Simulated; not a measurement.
# NbCl4, r2SCAN: a self-consistent calculation at fixed positions

Program: an electronic-structure code (development build), plane waves with its own PAW datasets. The cell is a known structure type with other elements put in, then strained and with its atoms displaced. It was generated, and needn't be a real material.

## Input

Lengths are in Å, energies in eV and positions fractional. Keys for the starting density, mixing and convergence are left out.

```yaml
crystal:
  lattice:
    - [-0.150012, 4.94483, 0.162963]
    - [4.99107, -0.150012, -0.155294]
    - [2.575061, 2.235245, -5.155731]
  atoms:
    - { symbol: Nb, position: [0.996122, 0.998531, 0.99941] }
    - { symbol: Cl, position: [0.524999, 0.015987, 0.983681] }
    - { symbol: Cl, position: [0.010594, 0.514381, 0.991614] }
    - { symbol: Cl, position: [0.219552, 0.223697, 0.558302] }
    - { symbol: Cl, position: [0.778342, 0.784495, 0.464431] }
kpoints:
  mp_grid: { grid: [4, 4, 4], shift: [0.0, 0.0, 0.0] }
magnetization:
  spin_polarized: false
scf:
  occupations: { method: fermi_dirac }
  lower_state_search: "off"
hamiltonian:
  pseudopotentials: { kind: paw }
  xc: r2scan
basis:
  ecutwfc: 500
```

## Result

- Free energy: -8904.3092 eV per cell, -1780.8618 eV per atom (its zero depends on the PAW datasets)
- Energy extrapolated to zero smearing: -8904.2640 eV per cell
- Valence electrons: 41
- k-points at the start of the run: 36
- Spin: not polarised

Electrons near each atom are the smooth valence density's integral over a sphere (radii in Å: Nb 1.40, Cl 1.28). The spheres may overlap, only waves up to 11 Å⁻¹ are summed, and the values aren't ionic charges.

| Atom | Electrons |
|---|---|
| Nb 1 | 11.19 |
| Cl 2 | 6.29 |
| Cl 3 | 6.28 |
| Cl 4 | 6.25 |
| Cl 5 | 6.20 |

Long-wave Fourier components of the smooth valence density, as the integral over the cell of the density times exp(-iG·r), in electrons:

| h k l | d, Å | Re | Im |
|---|---|---|---|
| 0 0 1 | 5.145 | 10.2 | 1.66 |
| 0 1 1 | 4.587 | 10.3 | 0.20 |
| 1 0 0 | 4.558 | 11.2 | 0.76 |
| 0 1 0 | 4.382 | 10.9 | 0.02 |
| 1 0 1 | 4.344 | 10.1 | 0.39 |
| 1 -1 0 | 3.608 | 7.82 | 0.57 |
| 1 1 1 | 3.407 | 7.48 | 0.65 |
| 1 -1 -1 | 3.083 | -7.25 | 0.04 |
| 0 1 2 | 2.904 | 3.63 | 0.92 |
| 1 0 -1 | 2.901 | 3.23 | 0.34 |
| 1 1 0 | 2.844 | -5.96 | 1.67 |
| 1 -1 1 | 2.840 | -6.23 | 0.02 |
| 1 1 2 | 2.837 | -6.31 | 1.68 |
| 0 1 -1 | 2.751 | 3.00 | -0.29 |

This state isn't known to be the ground state.
